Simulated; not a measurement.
# CrF6K2Na, r2SCAN +U: a self-consistent calculation at fixed positions

Program: an electronic-structure code (development build), plane waves with its own PAW datasets. The cell is strained, with displaced atoms. It was generated, and needn't be a real material.

## Input

Lengths are in Å, energies in eV and positions fractional. Keys for the starting density, mixing and convergence are left out.

```yaml
crystal:
  lattice:
    - [0.122078, 4.215726, 4.269138]
    - [4.268944, 0.145604, 4.245612]
    - [4.316818, 4.240074, 0.09773]
  atoms:
    - { symbol: Cr, position: [0.057008, 0.01789, 0.968183] }
    - { symbol: F, position: [0.757839, 0.265916, 0.232251] }
    - { symbol: F, position: [0.270656, 0.732827, 0.235771] }
    - { symbol: F, position: [0.221504, 0.780034, 0.76067] }
    - { symbol: F, position: [0.729859, 0.257506, 0.819346] }
    - { symbol: F, position: [0.216812, 0.261507, 0.774167] }
    - { symbol: F, position: [0.800555, 0.737594, 0.243669] }
    - { symbol: K, position: [0.263828, 0.260782, 0.217924] }
    - { symbol: K, position: [0.756688, 0.764685, 0.748472] }
    - { symbol: Na, position: [0.496832, 0.490698, 0.515367] }
kpoints:
  mp_grid: { grid: [4, 4, 4], shift: [0.5, 0.5, 0.0] }
magnetization:
  spin_polarized: false
scf:
  occupations: { method: fermi_dirac }
  lower_state_search: "off"
hamiltonian:
  pseudopotentials: { kind: paw }
  xc: r2scan
  hubbard:
    projectors: all-electron-ortho-atomic
    sites: [{ species: Cr, l: d, u_eff: 6.17 }]
basis:
  ecutwfc: 500
```

## Result

- Free energy: -12819.9249 eV per cell, -1281.9925 eV per atom (its zero depends on the PAW datasets)
- Energy extrapolated to zero smearing: -12819.8562 eV per cell
- Valence electrons: 83
- k-points at the start of the run: 32
- Spin: not polarised

Electrons near each atom are the smooth valence density's integral over a sphere (radii in Å: Cr 1.40, F 0.96, K 1.40, Na 1.40). The spheres may overlap, only waves up to 11 Å⁻¹ are summed, and the values aren't ionic charges.

| Atom | Electrons |
|---|---|
| Cr 1 | 13.88 |
| F 2 | 6.72 |
| F 3 | 6.74 |
| F 4 | 6.74 |
| F 5 | 6.73 |
| F 6 | 6.81 |
| F 7 | 6.70 |
| K 8 | 7.83 |
| K 9 | 7.81 |
| Na 10 | 8.61 |

Eigenvalues of the Hubbard occupation matrices (for one spin):

- Cr 1 3d: 0.10 0.14 0.21 0.60 0.99

Long-wave Fourier components of the smooth valence density, as its integral over the cell times exp(-iG·r), in electrons:

| h k l | d, Å | Re | Im |
|---|---|---|---|
| 1 1 1 | 4.988 | 6.29 | -3.28 |
| 0 0 1 | 4.836 | 10.5 | 2.28 |
| 1 0 0 | 4.800 | 5.77 | -3.96 |
| 0 1 0 | 4.762 | 2.26 | -1.76 |
| 0 1 1 | 4.229 | 17.1 | -0.49 |
| 1 1 0 | 4.207 | 17.3 | -2.50 |
| 1 0 1 | 4.151 | 17.9 | -0.90 |
| 1 1 2 | 3.024 | 16.2 | 0.95 |
| 1 2 1 | 3.008 | 13.9 | -2.20 |
| 2 1 1 | 2.998 | 14.0 | -3.07 |
| 1 0 -1 | 2.958 | 13.0 | -4.44 |
| 0 1 -1 | 2.914 | 14.1 | -8.23 |
| 1 -1 0 | 2.905 | 14.1 | -4.79 |
| 1 2 2 | 2.592 | 6.26 | -2.24 |

A later search on this cell and these settings reached a state 20 meV per atom lower, so the state above isn't the ground state.
